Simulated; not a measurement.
# RbRe2Fe2, a composed functional +U: a self-consistent calculation at fixed positions

Program: an electronic-structure code (development build), plane waves with its own PAW datasets. The cell is a known structure type with other elements put in, at an estimated volume. It was generated, and needn't be a real material.

## Input

Lengths are in Å, energies in eV and positions fractional. Keys for the starting density, mixing and convergence are left out.

```yaml
crystal:
  lattice:
    - [0.0, 3.82795416, 0.0]
    - [3.82795416, 0.0, 0.0]
    - [1.91397708, 1.91397708, -6.29133646]
  atoms:
    - { symbol: Rb, position: [0.0, 0.0, 0.0] }
    - { symbol: Re, position: [0.3542, 0.3542, 0.2916], spin: 2.0 }
    - { symbol: Re, position: [0.6458, 0.6458, 0.7084], spin: -2.0 }
    - { symbol: Fe, position: [0.75, 0.25, 0.5], spin: 4.0 }
    - { symbol: Fe, position: [0.25, 0.75, 0.5], spin: -4.0 }
kpoints:
  mp_grid: { grid: [5, 5, 3], shift: [0.5, 0.5, 0.5] }
magnetization:
  spin_polarized: true
scf:
  occupations: { method: fermi_dirac, width: 0.1134 }
hamiltonian:
  pseudopotentials: { kind: paw }
  xc:
    exchange: { pbe: { weight: 1.0, kappa: 0.989, mu: 0.1376 } }
    correlation: { pbe: 1.0 }
  hubbard:
    projectors: all-electron-ortho-atomic
    sites:
      - { species: Fe, l: d, u_eff: 4.34 }
      - { species: Re, l: d, u_eff: 2.46 }
basis:
  ecutwfc: 420
```

## Result

- Free energy: -33593.8180 eV per cell, -6718.7636 eV per atom (its zero depends on the PAW datasets)
- Energy extrapolated to zero smearing: -33593.7278 eV per cell
- Valence electrons: 71
- k-points at the start of the run: 38
- Spin: collinear
- Total spin moment of the cell: about -5.1 μB

Electrons near each atom are the smooth valence density's integral over a sphere (radii in Å: Rb 1.40, Re 1.40, Fe 1.40). The spheres may overlap, only waves up to 11 Å⁻¹ are summed, and the values aren't ionic charges. The spin moments are the program's own, from other spheres that don't overlap.

| Atom | Electrons | Spin moment, μB |
|---|---|---|
| Rb 1 | 7.59 | -0.07 |
| Re 2 | 13.91 | 0.34 |
| Re 3 | 13.91 | 0.34 |
| Fe 4 | 16.48 | -2.77 |
| Fe 5 | 16.48 | -2.77 |

Long-wave Fourier components of the smooth valence density, as its integral over the cell times exp(-iG·r), in electrons:

| h k l | d, Å | Re | Im |
|---|---|---|---|
| 0 0 1 | 6.291 | -28.7 | 0.00 |
| 0 1 0 | 3.662 | -6.85 | 0.00 |
| 0 1 1 | 3.662 | -6.85 | 0.00 |
| 1 0 0 | 3.662 | -6.85 | 0.00 |
| 1 0 1 | 3.662 | -6.85 | 0.00 |
| 0 0 2 | 3.146 | 12.9 | 0.00 |
| 0 1 2 | 2.827 | 18.1 | 0.00 |
| 0 1 -1 | 2.827 | 18.1 | 0.00 |
| 1 0 2 | 2.827 | 18.1 | 0.00 |
| 1 0 -1 | 2.827 | 18.1 | 0.00 |
| 1 1 1 | 2.707 | -3.07 | 0.00 |
| 1 -1 0 | 2.707 | -3.10 | 0.00 |
| 1 1 0 | 2.486 | 19.7 | 0.00 |
| 1 1 2 | 2.486 | 19.7 | 0.00 |

This state isn't known to be the ground state.
